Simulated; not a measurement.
# SeSm, PBE: a self-consistent calculation at fixed positions

Program: an electronic-structure code (development build), plane waves with its own PAW datasets. The cell is a known structure type with other elements put in, at an estimated volume. It was generated, and needn't be a real material.

## Input

Lengths are in Å, energies in eV and positions fractional. Keys for the starting density, mixing and convergence are left out.

```yaml
crystal:
  lattice:
    - [0.0, 2.893142, 2.893142]
    - [2.893142, 0.0, 2.893142]
    - [2.893142, 2.893142, 0.0]
  atoms:
    - { symbol: Se, position: [0.5, 0.5, 0.5] }
    - { symbol: Sm, position: [0.0, 0.0, 0.0] }
kpoints:
  mp_grid: { grid: [5, 5, 5], shift: [0.0, 0.0, 0.0] }
magnetization:
  spin_polarized: false
scf:
  occupations: { method: fermi_dirac, width: 0.0832 }
  lower_state_search: "off"
hamiltonian:
  pseudopotentials: { kind: paw }
  xc: pbe
basis:
  ecutwfc: 420
```

## Result

- Free energy: -13712.9813 eV per cell, -6856.4906 eV per atom (its zero depends on the PAW datasets)
- Energy extrapolated to zero smearing: -13712.6853 eV per cell
- Valence electrons: 32
- k-points at the start of the run: 10
- Spin: not polarised

Electrons near each atom are the smooth valence density's integral over a sphere (radii in Å: Se 1.40, Sm 1.40). The spheres may overlap, only waves up to 11 Å⁻¹ are summed, and the values aren't ionic charges.

| Atom | Electrons |
|---|---|
| Se 1 | 15.21 |
| Sm 2 | 13.75 |

Long-wave Fourier components of the smooth valence density, as its integral over the cell times exp(-iG·r), in electrons:

| h k l | d, Å | Re | Im |
|---|---|---|---|
| 0 1 0 | 3.341 | -2.09 | 0.00 |
| 1 0 0 | 3.341 | -2.09 | 0.00 |
| 1 1 1 | 3.341 | -2.09 | 0.00 |
| 0 0 1 | 3.341 | -2.09 | 0.00 |
| 0 1 1 | 2.893 | 19.0 | 0.00 |
| 1 0 1 | 2.893 | 19.0 | 0.00 |
| 1 1 0 | 2.893 | 19.0 | 0.00 |
| 0 1 -1 | 2.046 | 13.3 | 0.00 |
| 1 0 -1 | 2.046 | 13.3 | 0.00 |
| 1 1 2 | 2.046 | 13.3 | 0.00 |
| 1 2 1 | 2.046 | 13.3 | 0.00 |
| 1 -1 0 | 2.046 | 13.3 | 0.00 |
| 2 1 1 | 2.046 | 13.3 | 0.00 |
| 1 2 2 | 1.745 | -2.78 | 0.00 |

This state isn't known to be the ground state.
